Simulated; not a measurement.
# Mn2V2As2, PBE0: a self-consistent calculation at fixed positions

Program: an electronic-structure code (development build), plane waves with its own PAW datasets. The cell is strained, with displaced atoms. It was generated, and needn't be a real material.

## Input

Lengths are in Å, energies in eV and positions fractional. Keys for the starting density, mixing and convergence are left out.

```yaml
crystal:
  lattice:
    - [3.683722, -0.033096, -0.0271]
    - [-0.033096, 3.709856, -0.059584]
    - [-0.047204, -0.103784, 6.285415]
  atoms:
    - { symbol: Mn, position: [0.961357, 0.53122, 0.358557] }
    - { symbol: Mn, position: [0.550995, 0.005975, 0.653738] }
    - { symbol: V, position: [0.976508, 0.962966, 0.989125] }
    - { symbol: V, position: [0.470344, 0.486407, 0.003317] }
    - { symbol: As, position: [0.011458, 0.485045, 0.733343] }
    - { symbol: As, position: [0.539767, 0.000874, 0.312863] }
kpoints:
  mp_grid: { grid: [3, 3, 2], shift: [0, 0, 0] }
magnetization:
  spin_polarized: false
scf:
  occupations: { method: cold, width: 0.0163 }
hamiltonian:
  pseudopotentials: { kind: paw }
  xc: pbe0
basis:
  ecutwfc: 420
```

## Result

The hybrid ran on the mesh above. Its free energy and density were then corrected to a 5×5×3 mesh, by adding the change that a PBE run showed between the two meshes.

- Free energy: -23329.6756 eV per cell, -3888.2793 eV per atom (its zero depends on the PAW datasets)
- Valence electrons: 86
- k-points at the start of the run: 10
- Spin: not polarised

Electrons near each atom are the smooth valence density's integral over a sphere (radii in Å: Mn 1.40, V 1.40, As 1.40). The spheres may overlap, only waves up to 11 Å⁻¹ are summed, and the values aren't ionic charges.

| Atom | Electrons |
|---|---|
| Mn 1 | 14.62 |
| Mn 2 | 14.81 |
| V 3 | 12.48 |
| V 4 | 12.43 |
| As 5 | 14.64 |
| As 6 | 14.59 |

Long-wave Fourier components of the smooth valence density, as its integral over the cell times exp(-iG·r), in electrons:

| h k l | d, Å | Re | Im |
|---|---|---|---|
| 0 0 1 | 6.282 | 0.13 | 2.16 |
| 0 1 0 | 3.708 | 0.04 | 2.16 |
| 1 0 0 | 3.683 | 0.63 | 8.16 |
| 0 1 -1 | 3.240 | -5.45 | 2.40 |
| 1 0 -1 | 3.199 | -0.16 | -8.75 |
| 1 0 1 | 3.156 | 4.28 | -1.07 |
| 0 1 1 | 3.148 | 0.14 | -1.73 |
| 0 0 2 | 3.141 | -6.23 | 6.55 |
| 1 -1 0 | 2.637 | -20.9 | 2.43 |
| 1 1 0 | 2.590 | -22.0 | 9.75 |
| 1 -1 1 | 2.442 | 23.4 | -1.02 |
| 0 1 -2 | 2.437 | 3.25 | 9.42 |
| 1 1 -1 | 2.423 | 28.3 | 2.63 |
| 1 -1 -1 | 2.421 | 32.3 | 1.37 |

This state isn't known to be the ground state.
